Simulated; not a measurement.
# GaHGeCa, a composed functional: a self-consistent calculation at fixed positions

Program: an electronic-structure code (development build), plane waves with its own PAW datasets. The cell is strained, with displaced atoms. It was generated, and needn't be a real material.

## Input

Lengths are in Å, energies in eV and positions fractional. Keys for the starting density, mixing and convergence are left out.

```yaml
crystal:
  lattice:
    - [2.103252, 3.629821, -0.025679]
    - [-2.086144, 3.619944, -0.030868]
    - [0.005999, -0.037749, 4.917432]
  atoms:
    - { symbol: Ga, position: [0.690141, 0.671897, 0.56027] }
    - { symbol: H, position: [0.68008, 0.681082, 0.928039] }
    - { symbol: Ge, position: [0.328523, 0.34306, 0.399587] }
    - { symbol: Ca, position: [0.019253, 0.992734, 0.998769] }
kpoints:
  mp_grid: { grid: [5, 5, 4], shift: [0.0, 0.5, 0.0] }
magnetization:
  spin_polarized: false
scf:
  occupations: { method: fermi_dirac }
  lower_state_search: "off"
hamiltonian:
  pseudopotentials: { kind: paw }
  xc: { exchange: r2scan, correlation: pbe }
basis:
  ecutwfc: 500
```

## Result

- Free energy: -9931.8365 eV per cell, -2482.9591 eV per atom (its zero depends on the PAW datasets)
- Energy extrapolated to zero smearing: -9931.8364 eV per cell
- Valence electrons: 38
- k-points at the start of the run: 51
- Spin: not polarised

Electrons near each atom are the smooth valence density's integral over a sphere (radii in Å: Ga 1.40, H 0.66, Ge 1.40, Ca 1.40). The spheres may overlap, only waves up to 11 Å⁻¹ are summed, and the values aren't ionic charges.

| Atom | Electrons |
|---|---|
| Ga 1 | 12.17 |
| H 2 | 0.68 |
| Ge 3 | 13.09 |
| Ca 4 | 8.36 |

Long-wave Fourier components of the smooth valence density, as its integral over the cell times exp(-iG·r), in electrons:

| h k l | d, Å | Re | Im |
|---|---|---|---|
| 0 0 1 | 4.917 | -11.6 | -2.57 |
| 1 0 0 | 3.635 | -2.81 | -0.29 |
| 1 1 0 | 3.624 | -5.73 | 0.82 |
| 0 1 0 | 3.620 | -4.63 | 0.82 |
| 1 1 -1 | 2.939 | 6.31 | -1.72 |
| 1 0 -1 | 2.931 | 20.2 | -2.41 |
| 0 1 -1 | 2.929 | 21.3 | -1.56 |
| 1 0 1 | 2.915 | 3.47 | 0.33 |
| 0 1 1 | 2.901 | 5.37 | 1.38 |
| 1 1 1 | 2.896 | 21.6 | -0.95 |
| 0 0 2 | 2.458 | 13.5 | 3.07 |
| 2 1 0 | 2.097 | 18.5 | -3.19 |
| 1 -1 0 | 2.095 | 18.9 | -0.77 |
| 1 2 0 | 2.089 | 18.7 | -2.45 |

This state isn't known to be the ground state.
